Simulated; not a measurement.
# Ba3Re2Al2, r2SCAN: a self-consistent calculation at fixed positions

Program: an electronic-structure code (development build), plane waves with its own PAW datasets. The cell is a known structure type with other elements put in, then strained and with its atoms displaced. It was generated, and needn't be a real material.

## Input

Lengths are in Å, energies in eV and positions fractional. Keys for the starting density, mixing and convergence are left out.

```yaml
crystal:
  lattice:
    - [0.038213, 0.146784, 5.03864]
    - [4.035302, -0.033747, 0.031617]
    - [1.919997, 9.359341, -2.220835]
  atoms:
    - { symbol: Ba, position: [0.995031, 0.458933, 0.99886] }
    - { symbol: Re, position: [0.359575, 0.641567, 0.731493] }
    - { symbol: Re, position: [0.610577, 0.39078, 0.264868] }
    - { symbol: Al, position: [0.401659, 0.060466, 0.870411] }
    - { symbol: Al, position: [0.542454, 0.91619, 0.128763] }
    - { symbol: Ba, position: [0.191534, 0.832006, 0.376265] }
    - { symbol: Ba, position: [0.811991, 0.183534, 0.626681] }
kpoints:
  mp_grid: { grid: [4, 5, 2], shift: [0.5, 0.0, 0.5] }
magnetization:
  spin_polarized: false
scf:
  occupations: { method: fermi_dirac, width: 0.0189 }
  lower_state_search: "off"
hamiltonian:
  pseudopotentials: { kind: paw }
  xc: r2scan
basis:
  ecutwfc: 500
```

## Result

- Free energy: -40730.1625 eV per cell, -5818.5946 eV per atom (its zero depends on the PAW datasets)
- Energy extrapolated to zero smearing: -40730.1599 eV per cell
- Valence electrons: 66
- k-points at the start of the run: 20
- Spin: not polarised

Electrons near each atom are the smooth valence density's integral over a sphere (radii in Å: Ba 1.40, Re 1.40, Al 1.40). The spheres may overlap, only waves up to 11 Å⁻¹ are summed, and the values aren't ionic charges.

| Atom | Electrons |
|---|---|
| Ba 1 | 7.43 |
| Re 2 | 13.69 |
| Re 3 | 13.71 |
| Al 4 | 2.56 |
| Al 5 | 2.62 |
| Ba 6 | 7.45 |
| Ba 7 | 7.44 |

Long-wave Fourier components of the smooth valence density, as its integral over the cell times exp(-iG·r), in electrons:

| h k l | d, Å | Re | Im |
|---|---|---|---|
| 0 0 1 | 9.436 | -2.98 | 0.15 |
| 1 0 0 | 4.935 | -8.86 | -2.03 |
| 1 0 -1 | 4.792 | -6.82 | -1.66 |
| 0 0 2 | 4.718 | -17.2 | -0.44 |
| 1 0 1 | 4.048 | 11.3 | 2.03 |
| 0 1 0 | 3.959 | -13.2 | 0.20 |
| 0 1 1 | 3.931 | -12.9 | -0.11 |
| 1 0 -2 | 3.821 | 12.0 | 1.10 |
| 0 1 -1 | 3.423 | 2.79 | -2.42 |
| 0 1 2 | 3.370 | 4.65 | -1.85 |
| 1 1 0 | 3.173 | 20.1 | -2.02 |
| 0 0 3 | 3.145 | 13.2 | 0.11 |
| 1 -1 -1 | 3.123 | 19.3 | 4.28 |
| 1 0 2 | 3.109 | 20.3 | 1.16 |

This state isn't known to be the ground state.
